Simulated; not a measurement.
# Ge2S4, r2SCAN: a self-consistent calculation at fixed positions

Program: an electronic-structure code (development build), plane waves with its own PAW datasets. The cell is a known structure type with other elements put in, then strained and with its atoms displaced. It was generated, and needn't be a real material.

## Input

Lengths are in Å, energies in eV and positions fractional. Keys for the starting density, mixing and convergence are left out.

```yaml
crystal:
  lattice:
    - [-0.013316, 5.106073, 0.076461]
    - [5.035277, -0.013316, 0.044364]
    - [2.470956, 2.477395, -4.456666]
  atoms:
    - { symbol: Ge, position: [0.540498, 0.478731, 0.005612] }
    - { symbol: S, position: [0.4387, 0.863891, 0.774788] }
    - { symbol: S, position: [0.031042, 0.157663, 0.28011] }
    - { symbol: S, position: [0.875339, 0.392847, 0.763298] }
    - { symbol: S, position: [0.575405, 0.59369, 0.243637] }
    - { symbol: Ge, position: [0.258885, 0.70233, 0.490321] }
kpoints:
  mp_grid: { grid: [4, 4, 4], shift: [0.0, 0.5, 0.5] }
magnetization:
  spin_polarized: false
scf:
  occupations: { method: fermi_dirac, width: 0.0603 }
  lower_state_search: "off"
hamiltonian:
  pseudopotentials: { kind: paw }
  xc: r2scan
basis:
  ecutwfc: 500
```

## Result

- Free energy: -12222.6482 eV per cell, -2037.1080 eV per atom (its zero depends on the PAW datasets)
- Energy extrapolated to zero smearing: -12222.6482 eV per cell
- Valence electrons: 52
- k-points at the start of the run: 32
- Spin: not polarised

Electrons near each atom are the smooth valence density's integral over a sphere (radii in Å: Ge 1.40, S 1.32). The spheres may overlap, only waves up to 11 Å⁻¹ are summed, and the values aren't ionic charges.

| Atom | Electrons |
|---|---|
| Ge 1 | 14.82 |
| S 2 | 5.49 |
| S 3 | 5.16 |
| S 4 | 6.05 |
| S 5 | 6.47 |
| Ge 6 | 13.70 |

Long-wave Fourier components of the smooth valence density, as the integral over the cell of the density times exp(-iG·r), in electrons:

| h k l | d, Å | Re | Im |
|---|---|---|---|
| 0 0 1 | 4.515 | 0.45 | -1.07 |
| 1 0 0 | 4.502 | -12.1 | -6.12 |
| 0 1 0 | 4.431 | -16.3 | 8.73 |
| 1 0 1 | 4.387 | -12.5 | 13.5 |
| 0 1 1 | 4.364 | -9.31 | -10.0 |
| 1 -1 0 | 3.595 | -0.59 | 3.63 |
| 1 1 1 | 3.574 | 0.59 | -9.37 |
| 1 1 0 | 2.850 | 19.4 | -8.00 |
| 1 -1 -1 | 2.824 | 15.4 | 1.51 |
| 1 -1 1 | 2.800 | 17.7 | -15.0 |
| 1 1 2 | 2.757 | 18.3 | 9.54 |
| 1 0 -1 | 2.628 | -7.95 | 11.2 |
| 0 1 -1 | 2.604 | -6.09 | -9.85 |
| 0 1 2 | 2.563 | -10.8 | 8.05 |

This state isn't known to be the ground state.
